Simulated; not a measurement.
# Pd5InSe, a composed functional: a self-consistent calculation at fixed positions

Program: an electronic-structure code (development build), plane waves with its own PAW datasets. The cell is a known structure type with other elements put in, at an estimated volume. It was generated, and needn't be a real material.

## Input

Lengths are in Å, energies in eV and positions fractional. Keys for the starting density, mixing and convergence are left out.

```yaml
crystal:
  lattice:
    - [4.090691, 0.0, 0.0]
    - [0.0, 4.090691, 0.0]
    - [0.0, 0.0, 7.184691]
  atoms:
    - { symbol: Pd, position: [0.5, 0.0, 0.7262] }
    - { symbol: Pd, position: [0.0, 0.5, 0.7262] }
    - { symbol: Pd, position: [0.5, 0.0, 0.2738] }
    - { symbol: Pd, position: [0.0, 0.5, 0.2738] }
    - { symbol: Pd, position: [0.0, 0.0, 0.0] }
    - { symbol: In, position: [0.5, 0.5, 0.0] }
    - { symbol: Se, position: [0.0, 0.0, 0.5] }
kpoints:
  mp_grid: { grid: [3, 3, 2], shift: [0, 0, 0] }
magnetization:
  spin_polarized: false
scf:
  occupations: { method: gaussian, width: 0.018 }
hamiltonian:
  pseudopotentials: { kind: paw }
  xc:
    exchange: pbe
    correlation: pbe
    exx: { coeff: 0.308, omega: 0.34 }
basis:
  ecutwfc: 420
```

## Result

The hybrid ran on the mesh above. Its free energy and density were then corrected to a 5×5×3 mesh, by adding the change that a PBE run showed between the two meshes.

- Free energy: -45956.6115 eV per cell, -6565.2302 eV per atom (its zero depends on the PAW datasets)
- Valence electrons: 119
- k-points at the start of the run: 6
- Spin: not polarised

Electrons near each atom are the smooth valence density's integral over a sphere (radii in Å: Pd 1.40, In 1.40, Se 1.40). The spheres may overlap, only waves up to 11 Å⁻¹ are summed, and the values aren't ionic charges.

| Atom | Electrons |
|---|---|
| Pd 1 | 17.36 |
| Pd 2 | 17.36 |
| Pd 3 | 17.36 |
| Pd 4 | 17.36 |
| Pd 5 | 17.36 |
| In 6 | 11.49 |
| Se 7 | 15.13 |

Long-wave Fourier components of the smooth valence density, as its integral over the cell times exp(-iG·r), in electrons:

| h k l | d, Å | Re | Im |
|---|---|---|---|
| 0 0 1 | 7.185 | 3.56 | 0.00 |
| 0 1 0 | 4.091 | 17.4 | 0.00 |
| 1 0 0 | 4.091 | 17.4 | 0.00 |
| 0 0 2 | 3.592 | -16.7 | 0.00 |
| 0 1 1 | 3.555 | -7.30 | 0.00 |
| 0 1 -1 | 3.555 | -7.30 | 0.00 |
| 1 0 1 | 3.555 | -7.30 | 0.00 |
| 1 0 -1 | 3.555 | -7.30 | 0.00 |
| 1 1 0 | 2.893 | -16.2 | 0.00 |
| 1 -1 0 | 2.893 | -16.2 | 0.00 |
| 0 1 2 | 2.699 | 13.9 | 0.00 |
| 0 1 -2 | 2.699 | 13.9 | 0.00 |
| 1 0 2 | 2.699 | 13.9 | 0.00 |
| 1 0 -2 | 2.699 | 13.9 | 0.00 |

This state isn't known to be the ground state.
